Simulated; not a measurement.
# Er2S4Rb2, PBE +U: a self-consistent calculation at fixed positions

Program: an electronic-structure code (development build), plane waves with its own PAW datasets. The cell is a known structure type with other elements put in, at an estimated volume. It was generated, and needn't be a real material.

## Input

Lengths are in Å, energies in eV and positions fractional. Keys for the starting density, mixing and convergence are left out.

```yaml
crystal:
  lattice:
    - [0.0, 6.92740175, 0.0]
    - [-3.99953901, 4.61826453, 7.39614151]
    - [0.0, 4.61826453, 7.39614151]
  atoms:
    - { symbol: Er, position: [0.0, 0.0, 0.5] }
    - { symbol: Er, position: [0.5, 0.5, 0.0] }
    - { symbol: S, position: [0.0362, 0.5, 0.1957] }
    - { symbol: S, position: [0.5362, 0.0, 0.6957] }
    - { symbol: S, position: [0.4638, 0.0, 0.3043] }
    - { symbol: S, position: [0.9638, 0.5, 0.8043] }
    - { symbol: Rb, position: [0.0, 0.0, 0.0] }
    - { symbol: Rb, position: [0.5, 0.5, 0.5] }
kpoints:
  mp_grid: { grid: [3, 5, 5], shift: [0.5, 0.0, 0.5] }
magnetization:
  spin_polarized: false
scf:
  occupations: { method: fermi_dirac, width: 0.0128 }
hamiltonian:
  pseudopotentials: { kind: paw }
  xc: pbe
  hubbard:
    projectors: all-electron-ortho-atomic
    sites: [{ species: Er, l: f, u_eff: 4.77 }]
basis:
  ecutwfc: 420
```

## Result

- Free energy: -34323.5047 eV per cell, -4290.4381 eV per atom (its zero depends on the PAW datasets)
- Energy extrapolated to zero smearing: -34323.5036 eV per cell
- Valence electrons: 86
- k-points at the start of the run: 38 (the crystal's symmetry wasn't imposed)
- Spin: not polarised

Electrons near each atom are the smooth valence density's integral over a sphere (radii in Å: Er 1.40, S 1.32, Rb 1.40). The spheres may overlap, only waves up to 11 Å⁻¹ are summed, and the values aren't ionic charges.

| Atom | Electrons |
|---|---|
| Er 1 | 20.01 |
| Er 2 | 20.01 |
| S 3 | 5.38 |
| S 4 | 5.38 |
| S 5 | 5.38 |
| S 6 | 5.38 |
| Rb 7 | 7.51 |
| Rb 8 | 7.51 |

Eigenvalues of the Hubbard occupation matrices (for one spin):

- Er 1 4f: 0.01 0.76 0.99 1.00 1.00 1.00 1.00
- Er 2 4f: 0.01 0.76 0.99 1.00 1.00 1.00 1.00

Long-wave Fourier components of the smooth valence density, as its integral over the cell times exp(-iG·r), in electrons:

| h k l | d, Å | Re | Im |
|---|---|---|---|
| 0 1 1 | 7.396 | -32.2 | 0.00 |
| 0 2 2 | 3.698 | 31.7 | 0.00 |
| 1 0 1 | 3.422 | -20.1 | 0.00 |
| 1 2 1 | 3.422 | -20.1 | 0.00 |
| 2 1 1 | 3.422 | -20.1 | 0.00 |
| 1 1 0 | 3.306 | 28.0 | 0.00 |
| 1 -1 0 | 3.306 | 28.0 | 0.00 |
| 2 2 2 | 3.306 | 28.0 | 0.00 |
| 2 0 0 | 2.938 | 46.1 | 0.00 |
| 1 1 2 | 2.938 | 46.2 | 0.00 |
| 1 3 2 | 2.938 | 46.1 | 0.00 |
| 1 0 -1 | 2.730 | -15.2 | 0.00 |
| 1 -2 -1 | 2.730 | -15.1 | 0.00 |
| 2 3 3 | 2.730 | -15.2 | 0.00 |

This state isn't known to be the ground state.
